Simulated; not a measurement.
# SmO5MoBa2, PBE: a self-consistent calculation at fixed positions

Program: an electronic-structure code (development build), plane waves with its own PAW datasets. The cell is a crystal's, with a point defect. It was generated, and needn't be a real material.

## Input

Lengths are in Å, energies in eV and positions fractional. Keys for the starting density, mixing and convergence are left out.

```yaml
crystal:
  lattice:
    - [-0.006339, 6.013051, 0.031592]
    - [6.029996, -0.006339, 0.009569]
    - [3.005038, 2.980939, -4.240169]
  atoms:
    - { symbol: Sm, position: [0.513246, 0.506549, 0.993887] }
    - { symbol: O, position: [0.244551, 0.234335, 0.522038] }
    - { symbol: O, position: [0.770028, 0.781552, 0.453132] }
    - { symbol: Mo, position: [0.005311, 0.999805, 0.988518] }
    - { symbol: Ba, position: [0.748724, 0.245667, 0.497534] }
    - { symbol: Ba, position: [0.237303, 0.756019, 0.500671] }
    - { symbol: O, position: [0.241081, 0.242845, 0.982838] }
    - { symbol: O, position: [0.229372, 0.770274, 0.99284] }
    - { symbol: O, position: [0.773912, 0.227496, 0.992304] }
kpoints:
  mp_grid: { grid: [4, 4, 4], shift: [0.0, 0.5, 0.0] }
magnetization:
  spin_polarized: false
scf:
  occupations: { method: fermi_dirac }
  lower_state_search: "off"
hamiltonian:
  pseudopotentials: { kind: paw }
  xc: pbe
basis:
  ecutwfc: 420
```

## Result

- Free energy: -27941.8182 eV per cell, -3104.6465 eV per atom (its zero depends on the PAW datasets)
- Energy extrapolated to zero smearing: -27941.4090 eV per cell
- Valence electrons: 80
- k-points at the start of the run: 32
- Spin: not polarised

Electrons near each atom are the smooth valence density's integral over a sphere (radii in Å: Sm 1.40, O 0.95, Mo 1.40, Ba 1.40). The spheres may overlap, only waves up to 11 Å⁻¹ are summed, and the values aren't ionic charges.

| Atom | Electrons |
|---|---|
| Sm 1 | 13.89 |
| O 2 | 5.68 |
| O 3 | 5.67 |
| Mo 4 | 13.19 |
| Ba 5 | 7.36 |
| Ba 6 | 7.36 |
| O 7 | 5.64 |
| O 8 | 5.69 |
| O 9 | 5.68 |

Long-wave Fourier components of the smooth valence density, as its integral over the cell times exp(-iG·r), in electrons:

| h k l | d, Å | Re | Im |
|---|---|---|---|
| 1 0 0 | 4.937 | 1.73 | -4.78 |
| 0 1 0 | 4.930 | 2.29 | -4.98 |
| 0 1 1 | 4.915 | 1.01 | -4.44 |
| 1 0 1 | 4.889 | 2.09 | -4.28 |
| 1 -1 0 | 4.262 | 16.0 | -1.09 |
| 0 0 1 | 4.261 | 15.7 | 1.37 |
| 1 1 1 | 4.253 | 26.0 | -1.83 |
| 1 1 0 | 3.025 | 18.9 | -0.65 |
| 1 -1 -1 | 3.021 | 10.1 | -0.45 |
| 0 2 1 | 3.015 | 19.0 | -1.44 |
| 2 0 1 | 3.006 | 18.9 | -1.75 |
| 1 -1 1 | 3.006 | 10.3 | 0.21 |
| 1 1 2 | 2.996 | 18.7 | -0.34 |
| 1 0 -1 | 2.579 | -2.58 | -3.52 |

This state isn't known to be the ground state.
